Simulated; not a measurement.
# Cu2O2Sn2, r2SCANh: a self-consistent calculation at fixed positions

Program: an electronic-structure code (development build), plane waves with its own PAW datasets. The cell is a known structure type with other elements put in, then strained and with its atoms displaced. It was generated, and needn't be a real material.

## Input

Lengths are in Å, energies in eV and positions fractional. Keys for the starting density, mixing and convergence are left out.

```yaml
crystal:
  lattice:
    - [1.988497, 3.437117, -0.000798]
    - [-2.066641, 3.482234, 0.053872]
    - [-0.091328, 0.05119, 6.695899]
  atoms:
    - { symbol: Cu, position: [0.309477, 0.340577, 0.710465], spin: 1.0 }
    - { symbol: Cu, position: [0.672383, 0.697818, 0.17489], spin: 1.0 }
    - { symbol: O, position: [0.123814, 0.948922, 0.976266] }
    - { symbol: O, position: [0.000345, 0.008731, 0.504765] }
    - { symbol: Sn, position: [0.336504, 0.356787, 0.29066] }
    - { symbol: Sn, position: [0.692916, 0.685579, 0.818178] }
kpoints:
  mp_grid: { grid: [3, 3, 2], shift: [0, 0, 0] }
magnetization:
  spin_polarized: true
scf:
  occupations: { method: fermi_dirac }
hamiltonian:
  pseudopotentials: { kind: paw }
  xc: r2scanh
basis:
  ecutwfc: 500
```

## Result

The hybrid ran on the mesh above. Its free energy and density were then corrected to a 5×5×3 mesh, by adding the change that an r2SCAN run showed between the two meshes.

- Free energy: -26466.9339 eV per cell, -4411.1557 eV per atom (its zero depends on the PAW datasets)
- Valence electrons: 78
- k-points at the start of the run: 10
- Spin: collinear
- Total spin moment of the cell: about 0.5 μB

Electrons near each atom are the smooth valence density's integral over a sphere (radii in Å: Cu 1.40, O 0.95, Sn 1.40). The spheres may overlap, only waves up to 11 Å⁻¹ are summed, and the values aren't ionic charges. The spin moments are the program's own, from other spheres that don't overlap.

| Atom | Electrons | Spin moment, μB |
|---|---|---|
| Cu 1 | 18.63 | 0.05 |
| Cu 2 | 18.83 | 0.02 |
| O 3 | 5.50 | 0.18 |
| O 4 | 5.41 | 0.17 |
| Sn 5 | 12.17 | 0.01 |
| Sn 6 | 12.37 | 0.02 |

Long-wave Fourier components of the smooth valence density, as its integral over the cell times exp(-iG·r), in electrons:

| h k l | d, Å | Re | Im |
|---|---|---|---|
| 0 0 1 | 6.694 | 5.63 | 1.70 |
| 0 1 0 | 3.531 | -13.1 | 4.13 |
| 1 0 0 | 3.464 | -12.2 | -3.32 |
| 1 1 0 | 3.459 | -20.1 | 1.01 |
| 0 0 2 | 3.347 | -26.7 | -7.55 |
| 0 1 1 | 3.164 | 10.5 | 15.4 |
| 1 0 -1 | 3.096 | -14.8 | 8.06 |
| 1 1 1 | 3.091 | -12.9 | -15.2 |
| 0 1 -1 | 3.084 | -11.7 | 16.5 |
| 1 0 1 | 3.057 | 8.26 | 14.1 |
| 1 1 -1 | 3.054 | 3.42 | -12.5 |
| 0 1 2 | 2.468 | 23.8 | 7.64 |
| 1 0 -2 | 2.426 | 16.1 | -2.09 |
| 1 1 2 | 2.423 | 22.4 | -1.06 |

This state isn't known to be the ground state.
